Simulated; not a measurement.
# RePdO6Sr2, PBE: a self-consistent calculation at fixed positions

Program: an electronic-structure code (development build), plane waves with its own PAW datasets. The cell is a known structure type with other elements put in, at an estimated volume. It was generated, and needn't be a real material.

## Input

Lengths are in Å, energies in eV and positions fractional. Keys for the starting density, mixing and convergence are left out.

```yaml
crystal:
  lattice:
    - [0.0, 5.523323, 0.0]
    - [5.523323, 0.0, 0.0]
    - [2.761661, 2.761661, -3.943331]
  atoms:
    - { symbol: Re, position: [0.5, 0.5, 0.0] }
    - { symbol: Pd, position: [0.0, 0.0, 0.0] }
    - { symbol: O, position: [0.2277, 0.2861, 0.0] }
    - { symbol: O, position: [0.2861, 0.7723, 0.0] }
    - { symbol: O, position: [0.7723, 0.7139, 0.0] }
    - { symbol: O, position: [0.7139, 0.2277, 0.0] }
    - { symbol: O, position: [0.2571, 0.2571, 0.4858] }
    - { symbol: O, position: [0.7429, 0.7429, 0.5142] }
    - { symbol: Sr, position: [0.75, 0.25, 0.5] }
    - { symbol: Sr, position: [0.25, 0.75, 0.5] }
kpoints:
  mp_grid: { grid: [4, 4, 5], shift: [0.0, 0.0, 0.5] }
magnetization:
  spin_polarized: false
scf:
  occupations: { method: cold, width: 0.0216 }
  lower_state_search: "off"
hamiltonian:
  pseudopotentials: { kind: paw }
  xc: pbe
basis:
  ecutwfc: 420
```

## Result

- Free energy: -28336.4714 eV per cell, -2833.6471 eV per atom (its zero depends on the PAW datasets)
- Energy extrapolated to zero smearing: -28336.4711 eV per cell
- Valence electrons: 89
- k-points at the start of the run: 42
- Spin: not polarised

Electrons near each atom are the smooth valence density's integral over a sphere (radii in Å: Re 1.40, Pd 1.40, O 0.95, Sr 1.40). The spheres may overlap, only waves up to 11 Å⁻¹ are summed, and the values aren't ionic charges.

| Atom | Electrons |
|---|---|
| Re 1 | 14.84 |
| Pd 2 | 17.92 |
| O 3 | 5.78 |
| O 4 | 5.78 |
| O 5 | 5.78 |
| O 6 | 5.78 |
| O 7 | 5.77 |
| O 8 | 5.77 |
| Sr 9 | 8.07 |
| Sr 10 | 8.07 |

Long-wave Fourier components of the smooth valence density, as its integral over the cell times exp(-iG·r), in electrons:

| h k l | d, Å | Re | Im |
|---|---|---|---|
| 0 1 0 | 4.524 | 2.13 | 0.00 |
| 0 1 1 | 4.524 | 2.13 | 0.00 |
| 1 0 0 | 4.524 | 2.13 | 0.00 |
| 1 0 1 | 4.524 | 2.13 | 0.00 |
| 0 0 1 | 3.943 | 22.0 | 0.00 |
| 1 1 1 | 3.906 | 21.1 | 0.00 |
| 1 -1 0 | 3.906 | 21.1 | 0.00 |
| 1 1 0 | 2.775 | 17.6 | 0.00 |
| 1 1 2 | 2.775 | 17.6 | 0.00 |
| 1 -1 1 | 2.775 | 17.6 | 0.00 |
| 1 -1 -1 | 2.775 | 17.6 | 0.00 |
| 0 2 1 | 2.762 | 19.2 | 0.00 |
| 2 0 1 | 2.762 | 19.2 | 0.00 |
| 0 1 -1 | 2.374 | 3.61 | 0.00 |

This state isn't known to be the ground state.
